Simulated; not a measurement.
# PbGeS4Li2, r2SCAN: a self-consistent calculation at fixed positions

Program: an electronic-structure code (development build), plane waves with its own PAW datasets. The cell is strained, with displaced atoms. It was generated, and needn't be a real material.

## Input

Lengths are in Å, energies in eV and positions fractional. Keys for the starting density, mixing and convergence are left out.

```yaml
crystal:
  lattice:
    - [-3.196846, 3.199325, 3.793383]
    - [3.184243, -3.186727, 3.772202]
    - [3.113535, 3.103416, -3.782795]
  atoms:
    - { symbol: Pb, position: [0.002392, 0.999827, 0.995884] }
    - { symbol: Ge, position: [0.501932, 0.500324, 0.00694] }
    - { symbol: S, position: [0.466806, 0.461932, 0.60622] }
    - { symbol: S, position: [0.531256, 0.144626, 0.003825] }
    - { symbol: S, position: [0.856948, 0.854456, 0.391956] }
    - { symbol: S, position: [0.134841, 0.528088, 0.993451] }
    - { symbol: Li, position: [0.747945, 0.25533, 0.502691] }
    - { symbol: Li, position: [0.244324, 0.750214, 0.488424] }
kpoints:
  mp_grid: { grid: [4, 4, 4], shift: [0.5, 0.5, 0.0] }
magnetization:
  spin_polarized: false
scf:
  occupations: { method: fermi_dirac }
  lower_state_search: "off"
hamiltonian:
  pseudopotentials: { kind: paw }
  xc: r2scan
basis:
  ecutwfc: 500
```

## Result

- Free energy: -20264.4093 eV per cell, -2533.0512 eV per atom (its zero depends on the PAW datasets)
- Energy extrapolated to zero smearing: -20264.4093 eV per cell
- Valence electrons: 58
- k-points at the start of the run: 32
- Spin: not polarised

Electrons near each atom are the smooth valence density's integral over a sphere (radii in Å: Pb 1.40, Ge 1.40, S 1.32, Li 1.40). The spheres may overlap, only waves up to 11 Å⁻¹ are summed, and the values aren't ionic charges.

| Atom | Electrons |
|---|---|
| Pb 1 | 11.83 |
| Ge 2 | 13.81 |
| S 3 | 5.51 |
| S 4 | 5.52 |
| S 5 | 5.57 |
| S 6 | 5.49 |
| Li 7 | 3.09 |
| Li 8 | 3.02 |

Long-wave Fourier components of the smooth valence density, as the integral over the cell of the density times exp(-iG·r), in electrons:

| h k l | d, Å | Re | Im |
|---|---|---|---|
| 1 0 0 | 4.849 | -4.12 | 0.09 |
| 1 0 -1 | 4.847 | -4.08 | -1.04 |
| 0 1 -1 | 4.834 | -4.40 | -0.74 |
| 0 1 0 | 4.832 | -4.52 | -0.23 |
| 1 -1 0 | 4.514 | 19.0 | -0.81 |
| 0 0 1 | 4.396 | 18.7 | -0.33 |
| 1 1 -1 | 3.783 | 8.93 | -0.13 |
| 1 -1 1 | 3.151 | 12.3 | -0.24 |
| 1 -1 -1 | 3.148 | 12.5 | 0.13 |
| 2 0 -1 | 2.906 | 20.0 | -8.13 |
| 0 2 -1 | 2.893 | 20.0 | -8.08 |
| 1 1 -2 | 2.867 | 19.5 | 7.95 |
| 1 1 0 | 2.867 | 19.4 | 7.63 |
| 2 -1 0 | 2.669 | -1.39 | 4.58 |

This state isn't known to be the ground state.
